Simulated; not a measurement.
# PbO6Li7, a composed functional: a self-consistent calculation at fixed positions

Program: an electronic-structure code (development build), plane waves with its own PAW datasets. The cell is a crystal's, with a point defect. It was generated, and needn't be a real material.

## Input

Lengths are in Å, energies in eV and positions fractional. Keys for the starting density, mixing and convergence are left out.

```yaml
crystal:
  lattice:
    - [5.561469, -0.003505, -0.004492]
    - [-2.78377, 4.825197, 0.016749]
    - [-0.002198, -3.199885, 5.300213]
  atoms:
    - { symbol: Pb, position: [0.03077, 0.064107, 0.036257] }
    - { symbol: O, position: [0.383793, 0.117406, 0.25242] }
    - { symbol: O, position: [0.081836, 0.518229, 0.258319] }
    - { symbol: O, position: [0.783514, 0.860737, 0.27442] }
    - { symbol: O, position: [0.611209, 0.855597, 0.765391] }
    - { symbol: O, position: [0.882487, 0.49897, 0.762337] }
    - { symbol: O, position: [0.22397, 0.141411, 0.726333] }
    - { symbol: Li, position: [0.393697, 0.714518, 0.030059] }
    - { symbol: Li, position: [0.664735, 0.350391, 0.946272] }
    - { symbol: Li, position: [0.521266, 0.600589, 0.353488] }
    - { symbol: Li, position: [0.706067, 0.217618, 0.331679] }
    - { symbol: Li, position: [0.112415, 0.847342, 0.343812] }
    - { symbol: Li, position: [0.504839, 0.387553, 0.626785] }
    - { symbol: Li, position: [0.259976, 0.746018, 0.641677] }
kpoints:
  mp_grid: { grid: [4, 4, 4], shift: [0.0, 0.5, 0.5] }
magnetization:
  spin_polarized: false
scf:
  occupations: { method: fermi_dirac, width: 0.0464 }
  lower_state_search: "off"
hamiltonian:
  pseudopotentials: { kind: paw }
  xc: { exchange: { rpw86: 0.57, pbe: 0.43 }, correlation: lyp }
basis:
  ecutwfc: 420
```

## Result

- Free energy: -16812.5073 eV per cell, -1200.8934 eV per atom (its zero depends on the PAW datasets)
- Energy extrapolated to zero smearing: -16812.4737 eV per cell
- Valence electrons: 71
- k-points at the start of the run: 32
- Spin: not polarised

Electrons near each atom are the smooth valence density's integral over a sphere (radii in Å: Pb 1.40, O 0.95, Li 1.40). The spheres may overlap, only waves up to 11 Å⁻¹ are summed, and the values aren't ionic charges.

| Atom | Electrons |
|---|---|
| Pb 1 | 12.06 |
| O 2 | 5.75 |
| O 3 | 5.70 |
| O 4 | 5.62 |
| O 5 | 5.59 |
| O 6 | 5.52 |
| O 7 | 5.55 |
| Li 8 | 2.96 |
| Li 9 | 3.32 |
| Li 10 | 3.72 |
| Li 11 | 4.38 |
| Li 12 | 5.16 |
| Li 13 | 3.97 |
| Li 14 | 3.63 |

Long-wave Fourier components of the smooth valence density, as its integral over the cell times exp(-iG·r), in electrons:

| h k l | d, Å | Re | Im |
|---|---|---|---|
| 0 0 1 | 5.310 | 6.90 | -4.54 |
| 1 -1 0 | 4.620 | 7.09 | -2.28 |
| 1 0 0 | 4.612 | 6.09 | -1.75 |
| 0 1 -1 | 4.609 | 6.63 | 0.43 |
| 0 1 0 | 4.137 | 8.67 | -0.52 |
| 1 0 -1 | 4.118 | 9.67 | 4.36 |
| 1 -1 1 | 4.116 | 7.46 | 3.16 |
| 1 -1 -1 | 3.077 | 3.63 | 3.44 |
| 1 0 1 | 3.071 | 4.96 | -2.94 |
| 0 1 -2 | 3.062 | 4.84 | -0.58 |
| 1 -2 1 | 2.785 | -9.31 | 6.21 |
| 1 1 -1 | 2.782 | -6.96 | -4.16 |
| 2 -1 0 | 2.781 | -4.38 | -1.36 |
| 0 1 1 | 2.666 | 5.88 | -5.99 |

This state isn't known to be the ground state.
